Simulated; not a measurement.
# HoC2Fe, a composed functional: a self-consistent calculation at fixed positions

Program: an electronic-structure code (development build), plane waves with its own PAW datasets. The cell is a known structure type with other elements put in, at an estimated volume. It was generated, and needn't be a real material.

## Input

Lengths are in Å, energies in eV and positions fractional. Keys for the starting density, mixing and convergence are left out.

```yaml
crystal:
  lattice:
    - [-3.5768559, 0.0, 0.0]
    - [0.0, -2.26071008, 3.03005575]
    - [0.0, 2.26071008, 3.03005575]
  atoms:
    - { symbol: Ho, position: [0.0, 0.0, 0.0] }
    - { symbol: C, position: [0.5, 0.145, 0.453] }
    - { symbol: C, position: [0.5, 0.453, 0.145] }
    - { symbol: Fe, position: [0.5, 0.622, 0.622] }
kpoints:
  mp_grid: { grid: [5, 5, 5], shift: [0.5, 0.0, 0.0] }
magnetization:
  spin_polarized: false
scf:
  occupations: { method: fermi_dirac, width: 0.0308 }
  lower_state_search: "off"
hamiltonian:
  pseudopotentials: { kind: paw }
  xc:
    exchange: { pbe: { weight: 1.0, kappa: 0.952, mu: 0.2091 } }
    correlation: pbe
basis:
  ecutwfc: 420
```

## Result

- Free energy: -16287.0564 eV per cell, -4071.7641 eV per atom (its zero depends on the PAW datasets)
- Energy extrapolated to zero smearing: -16286.9975 eV per cell
- Valence electrons: 45
- k-points at the start of the run: 27
- Spin: not polarised

Electrons near each atom are the smooth valence density's integral over a sphere (radii in Å: Ho 1.40, C 1.06, Fe 1.40). The spheres may overlap, only waves up to 11 Å⁻¹ are summed, and the values aren't ionic charges.

| Atom | Electrons |
|---|---|
| Ho 1 | 19.05 |
| C 2 | 4.22 |
| C 3 | 4.22 |
| Fe 4 | 16.52 |

Long-wave Fourier components of the smooth valence density, as its integral over the cell times exp(-iG·r), in electrons:

| h k l | d, Å | Re | Im |
|---|---|---|---|
| 0 0 1 | 3.624 | 5.23 | 5.82 |
| 0 1 0 | 3.624 | 5.23 | 5.82 |
| 1 0 0 | 3.577 | -2.89 | 0.00 |
| 0 1 1 | 3.030 | 10.2 | -8.84 |
| 1 0 1 | 2.546 | 20.0 | -5.08 |
| 1 0 -1 | 2.546 | 20.0 | 5.08 |
| 1 1 0 | 2.546 | 20.0 | -5.08 |
| 1 -1 0 | 2.546 | 20.0 | 5.08 |
| 1 1 1 | 2.312 | 13.3 | 7.65 |
| 1 -1 -1 | 2.312 | 13.3 | -7.65 |
| 0 1 -1 | 2.261 | 18.9 | 0.00 |
| 1 1 -1 | 1.911 | 1.74 | 0.00 |
| 1 -1 1 | 1.911 | 1.74 | 0.00 |
| 0 1 2 | 1.844 | 14.4 | 6.38 |

This state isn't known to be the ground state.
